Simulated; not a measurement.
# As2Pd2Sr, a composed functional: a self-consistent calculation at fixed positions

Program: an electronic-structure code (development build), plane waves with its own PAW datasets. The cell is a known structure type with other elements put in, then strained and with its atoms displaced. It was generated, and needn't be a real material.

## Input

Lengths are in Å, energies in eV and positions fractional. Keys for the starting density, mixing and convergence are left out.

```yaml
crystal:
  lattice:
    - [-0.001458, 4.300934, 0.007332]
    - [4.307412, -0.001458, 0.016677]
    - [2.133868, 2.141337, -4.890241]
  atoms:
    - { symbol: As, position: [0.416031, 0.400811, 0.192982] }
    - { symbol: As, position: [0.583321, 0.618711, 0.790956] }
    - { symbol: Pd, position: [0.722137, 0.202984, 0.558754] }
    - { symbol: Pd, position: [0.261849, 0.758276, 0.500925] }
    - { symbol: Sr, position: [0.96201, 0.987233, 0.967872] }
kpoints:
  mp_grid: { grid: [5, 5, 4], shift: [0.5, 0.0, 0.0] }
magnetization:
  spin_polarized: false
scf:
  occupations: { method: fermi_dirac }
  lower_state_search: "off"
hamiltonian:
  pseudopotentials: { kind: paw }
  xc:
    exchange: { pbe: { weight: 1.0, kappa: 0.595, mu: 0.1766 } }
    correlation: pbe
basis:
  ecutwfc: 420
```

## Result

- Free energy: -27054.1082 eV per cell, -5410.8216 eV per atom (its zero depends on the PAW datasets)
- Energy extrapolated to zero smearing: -27054.0757 eV per cell
- Valence electrons: 76
- k-points at the start of the run: 51
- Spin: not polarised

Electrons near each atom are the smooth valence density's integral over a sphere (radii in Å: As 1.40, Pd 1.40, Sr 1.40). The spheres may overlap, only waves up to 11 Å⁻¹ are summed, and the values aren't ionic charges.

| Atom | Electrons |
|---|---|
| As 1 | 14.70 |
| As 2 | 15.00 |
| Pd 3 | 17.48 |
| Pd 4 | 17.39 |
| Sr 5 | 8.23 |

Long-wave Fourier components of the smooth valence density, as its integral over the cell times exp(-iG·r), in electrons:

| h k l | d, Å | Re | Im |
|---|---|---|---|
| 0 0 1 | 4.902 | -14.6 | 7.40 |
| 0 1 0 | 3.955 | -7.16 | 2.18 |
| 1 0 0 | 3.944 | -17.7 | 1.23 |
| 1 0 1 | 3.934 | -13.3 | 1.97 |
| 0 1 1 | 3.932 | -13.4 | 1.94 |
| 1 -1 0 | 3.045 | 1.13 | 3.72 |
| 1 1 1 | 3.042 | 0.89 | 2.53 |
| 0 1 -1 | 2.613 | 3.53 | -3.44 |
| 1 0 -1 | 2.606 | 13.7 | 1.42 |
| 1 0 2 | 2.598 | 15.1 | 1.47 |
| 1 1 0 | 2.594 | 29.3 | 4.19 |
| 0 1 2 | 2.594 | 4.37 | 2.95 |
| 1 -1 1 | 2.590 | 25.5 | -3.51 |
| 1 -1 -1 | 2.583 | 32.0 | 2.30 |

This state isn't known to be the ground state.
